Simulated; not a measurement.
# H4Ca8N4, PBE: a self-consistent calculation at fixed positions

Program: an electronic-structure code (development build), plane waves with its own PAW datasets. The cell is strained, with displaced atoms. It was generated, and needn't be a real material.

## Input

Lengths are in Å, energies in eV and positions fractional. Keys for the starting density, mixing and convergence are left out.

```yaml
crystal:
  lattice:
    - [0.15241, 4.987145, 4.821815]
    - [5.35306, 0.058857, 4.915368]
    - [5.488356, 5.215995, -0.076439]
  atoms:
    - { symbol: H, position: [0.962781, 0.972922, 0.006711] }
    - { symbol: H, position: [0.504802, 0.017269, 0.978819] }
    - { symbol: H, position: [0.033251, 0.020448, 0.441884] }
    - { symbol: H, position: [0.988418, 0.504498, 0.987115] }
    - { symbol: Ca, position: [0.26013, 0.25271, 0.230597] }
    - { symbol: Ca, position: [0.222405, 0.754029, 0.79387] }
    - { symbol: Ca, position: [0.243475, 0.255262, 0.738732] }
    - { symbol: Ca, position: [0.728798, 0.238383, 0.750614] }
    - { symbol: Ca, position: [0.719325, 0.248606, 0.228537] }
    - { symbol: Ca, position: [0.753571, 0.761647, 0.731762] }
    - { symbol: Ca, position: [0.278196, 0.737416, 0.264459] }
    - { symbol: Ca, position: [0.751037, 0.72978, 0.244452] }
    - { symbol: "N", position: [0.484591, 0.483116, 0.538891] }
    - { symbol: "N", position: [0.013061, 0.476265, 0.520598] }
    - { symbol: "N", position: [0.509019, 0.501804, 0.975967] }
    - { symbol: "N", position: [0.536394, 0.02733, 0.489584] }
kpoints:
  mp_grid: { grid: [3, 3, 3], shift: [0.0, 0.0, 0.0] }
magnetization:
  spin_polarized: false
scf:
  occupations: { method: fermi_dirac }
  lower_state_search: "off"
hamiltonian:
  pseudopotentials: { kind: paw }
  xc: pbe
basis:
  ecutwfc: 420
```

## Result

- Free energy: -16142.3850 eV per cell, -1008.8991 eV per atom (its zero depends on the PAW datasets)
- Energy extrapolated to zero smearing: -16142.3364 eV per cell
- Valence electrons: 104
- k-points at the start of the run: 14
- Spin: not polarised

Electrons near each atom are the smooth valence density's integral over a sphere (radii in Å: H 0.66, Ca 1.40, N 1.02). The spheres may overlap, only waves up to 11 Å⁻¹ are summed, and the values aren't ionic charges.

| Atom | Electrons |
|---|---|
| H 1 | 0.65 |
| H 2 | 0.65 |
| H 3 | 0.63 |
| H 4 | 0.64 |
| Ca 5 | 8.50 |
| Ca 6 | 8.51 |
| Ca 7 | 8.68 |
| Ca 8 | 8.60 |
| Ca 9 | 8.82 |
| Ca 10 | 8.56 |
| Ca 11 | 8.50 |
| Ca 12 | 8.48 |
| N 13 | 4.66 |
| N 14 | 4.60 |
| N 15 | 4.67 |
| N 16 | 4.69 |

Long-wave Fourier components of the smooth valence density, as its integral over the cell times exp(-iG·r), in electrons:

| h k l | d, Å | Re | Im |
|---|---|---|---|
| 0 0 1 | 6.053 | -5.42 | 1.85 |
| 1 1 1 | 5.925 | 7.40 | -0.83 |
| 0 1 0 | 5.856 | -8.57 | -2.20 |
| 1 0 0 | 5.706 | -10.4 | 0.72 |
| 0 1 1 | 5.338 | 0.36 | 1.22 |
| 1 0 1 | 5.064 | -0.07 | 1.85 |
| 1 1 0 | 4.905 | -0.12 | 6.17 |
| 1 1 2 | 3.780 | 1.21 | 6.40 |
| 1 2 1 | 3.620 | -0.17 | -4.08 |
| 1 0 -1 | 3.603 | 0.13 | -2.72 |
| 0 1 -1 | 3.585 | -0.51 | 1.82 |
| 1 -1 0 | 3.576 | 0.42 | -0.76 |
| 2 1 1 | 3.464 | 0.54 | 3.97 |
| 0 1 2 | 3.234 | -11.4 | 2.12 |

This state isn't known to be the ground state.
